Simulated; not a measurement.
# Ag2La2Sb4, r2SCAN: a self-consistent calculation at fixed positions

Program: an electronic-structure code (development build), plane waves with its own PAW datasets. The cell is disordered. It was generated, and needn't be a real material.

## Input

Lengths are in Å, energies in eV and positions fractional. Keys for the starting density, mixing and convergence are left out.

```yaml
crystal:
  lattice:
    - [6.511731, -0.324614, 1.001553]
    - [-0.246474, 7.154178, -0.070959]
    - [0.391638, -0.80955, 4.897146]
  atoms:
    - { symbol: Ag, position: [0.320502, 0.535189, 0.73531] }
    - { symbol: Ag, position: [0.195064, 0.006293, 0.441134] }
    - { symbol: La, position: [0.891294, 0.323093, 0.020101] }
    - { symbol: La, position: [0.548557, 0.956809, 0.772065] }
    - { symbol: Sb, position: [0.336991, 0.318463, 0.165565] }
    - { symbol: Sb, position: [0.87384, 0.822138, 0.19591] }
    - { symbol: Sb, position: [0.928651, 0.651413, 0.638625] }
    - { symbol: Sb, position: [0.456989, 0.691756, 0.2334] }
kpoints:
  mp_grid: { grid: [3, 3, 4], shift: [0.0, 0.0, 0.0] }
magnetization:
  spin_polarized: false
scf:
  occupations: { method: methfessel_paxton, width: 0.0869 }
  lower_state_search: "off"
hamiltonian:
  pseudopotentials: { kind: paw }
  xc: r2scan
basis:
  ecutwfc: 500
```

## Result

- Free energy: -53734.4773 eV per cell, -6716.8097 eV per atom (its zero depends on the PAW datasets)
- Energy extrapolated to zero smearing: -53734.4768 eV per cell
- Valence electrons: 120
- k-points at the start of the run: 19
- Spin: not polarised

Electrons near each atom are the smooth valence density's integral over a sphere (radii in Å: Ag 1.40, La 1.40, Sb 1.40). The spheres may overlap, only waves up to 11 Å⁻¹ are summed, and the values aren't ionic charges.

| Atom | Electrons |
|---|---|
| Ag 1 | 18.11 |
| Ag 2 | 18.08 |
| La 3 | 8.16 |
| La 4 | 8.27 |
| Sb 5 | 13.26 |
| Sb 6 | 13.26 |
| Sb 7 | 13.21 |
| Sb 8 | 13.30 |

Long-wave Fourier components of the smooth valence density, as its integral over the cell times exp(-iG·r), in electrons:

| h k l | d, Å | Re | Im |
|---|---|---|---|
| 0 1 0 | 7.041 | -7.26 | 20.9 |
| 1 0 0 | 6.405 | -1.51 | -23.7 |
| 1 -1 0 | 4.849 | 19.6 | 2.44 |
| 0 0 1 | 4.777 | -4.94 | -7.86 |
| 1 1 0 | 4.634 | -4.74 | 7.92 |
| 1 0 1 | 4.322 | -8.57 | 14.5 |
| 0 1 -1 | 4.285 | -9.92 | 3.93 |
| 1 -1 1 | 4.011 | -9.13 | -3.79 |
| 0 1 1 | 3.688 | -12.6 | -25.7 |
| 0 2 0 | 3.521 | 4.39 | -1.09 |
| 1 0 -1 | 3.474 | -7.84 | 10.2 |
| 1 1 1 | 3.425 | -14.0 | 7.57 |
| 1 1 -1 | 3.235 | 9.63 | 12.1 |
| 2 0 0 | 3.203 | -4.53 | 33.3 |

This state isn't known to be the ground state.
